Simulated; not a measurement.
# Ba3Bi3Na3, PBE: a self-consistent calculation at fixed positions

Program: an electronic-structure code (development build), plane waves with its own PAW datasets. The cell is a slab in vacuum. It was generated, and needn't be a real material.

## Input

Lengths are in Å, energies in eV and positions fractional. Keys for the starting density, mixing and convergence are left out.

```yaml
crystal:
  lattice:
    - [10.276387, 0.0, 0.0]
    - [3.610141, 7.992525, 0.0]
    - [0.0, 0.0, 16.002949]
  atoms:
    - { symbol: Ba, position: [0.325076, 0.54279, 0.252262] }
    - { symbol: Ba, position: [0.913441, 0.597939, 0.100227] }
    - { symbol: Ba, position: [0.205218, 0.090968, 0.206608] }
    - { symbol: Bi, position: [0.891793, 0.03728, 0.095675] }
    - { symbol: Na, position: [0.737958, 0.369849, 0.206095] }
    - { symbol: Na, position: [0.577137, 0.05177, 0.15915] }
    - { symbol: Na, position: [0.222838, 0.765694, 0.015922] }
    - { symbol: Bi, position: [0.520471, 0.73998, 0.151652] }
    - { symbol: Bi, position: [0.255052, 0.380816, 0.049716] }
kpoints:
  mp_grid: { grid: [2, 3, 1], shift: [0.0, 0.0, 0.0] }
magnetization:
  spin_polarized: false
scf:
  occupations: { method: fermi_dirac }
  lower_state_search: "off"
hamiltonian:
  pseudopotentials: { kind: paw }
  xc: pbe
basis:
  ecutwfc: 420
```

## Result

- Free energy: -59498.4783 eV per cell, -6610.9420 eV per atom (its zero depends on the PAW datasets)
- Energy extrapolated to zero smearing: -59498.4008 eV per cell
- Valence electrons: 102
- k-points at the start of the run: 4
- Spin: not polarised

Electrons near each atom are the smooth valence density's integral over a sphere (radii in Å: Ba 1.40, Bi 1.40, Na 1.40). The spheres may overlap, only waves up to 11 Å⁻¹ are summed, and the values aren't ionic charges.

| Atom | Electrons |
|---|---|
| Ba 1 | 7.32 |
| Ba 2 | 7.33 |
| Ba 3 | 7.32 |
| Bi 4 | 12.80 |
| Na 5 | 8.25 |
| Na 6 | 8.24 |
| Na 7 | 8.17 |
| Bi 8 | 12.89 |
| Bi 9 | 12.84 |

Long-wave Fourier components of the smooth valence density, as the integral over the cell of the density times exp(-iG·r), in electrons:

| h k l | d, Å | Re | Im |
|---|---|---|---|
| 0 0 1 | 16.003 | 61.0 | -65.8 |
| 1 0 0 | 9.365 | -4.46 | -10.7 |
| 1 0 1 | 8.083 | 4.30 | 1.80 |
| 1 0 -1 | 8.083 | 3.78 | -16.9 |
| 0 0 2 | 8.002 | -3.72 | -59.9 |
| 0 1 0 | 7.992 | -2.04 | 3.14 |
| 1 1 0 | 7.892 | 6.58 | 2.79 |
| 0 1 1 | 7.150 | 1.14 | 3.80 |
| 0 1 -1 | 7.150 | 1.04 | 3.89 |
| 1 1 1 | 7.078 | -4.49 | 3.29 |
| 1 1 -1 | 7.078 | 6.63 | 11.7 |
| 1 0 2 | 6.083 | 23.1 | -8.34 |
| 1 0 -2 | 6.083 | 8.33 | -13.1 |
| 0 1 2 | 5.655 | 1.50 | -2.96 |

This state isn't known to be the ground state.
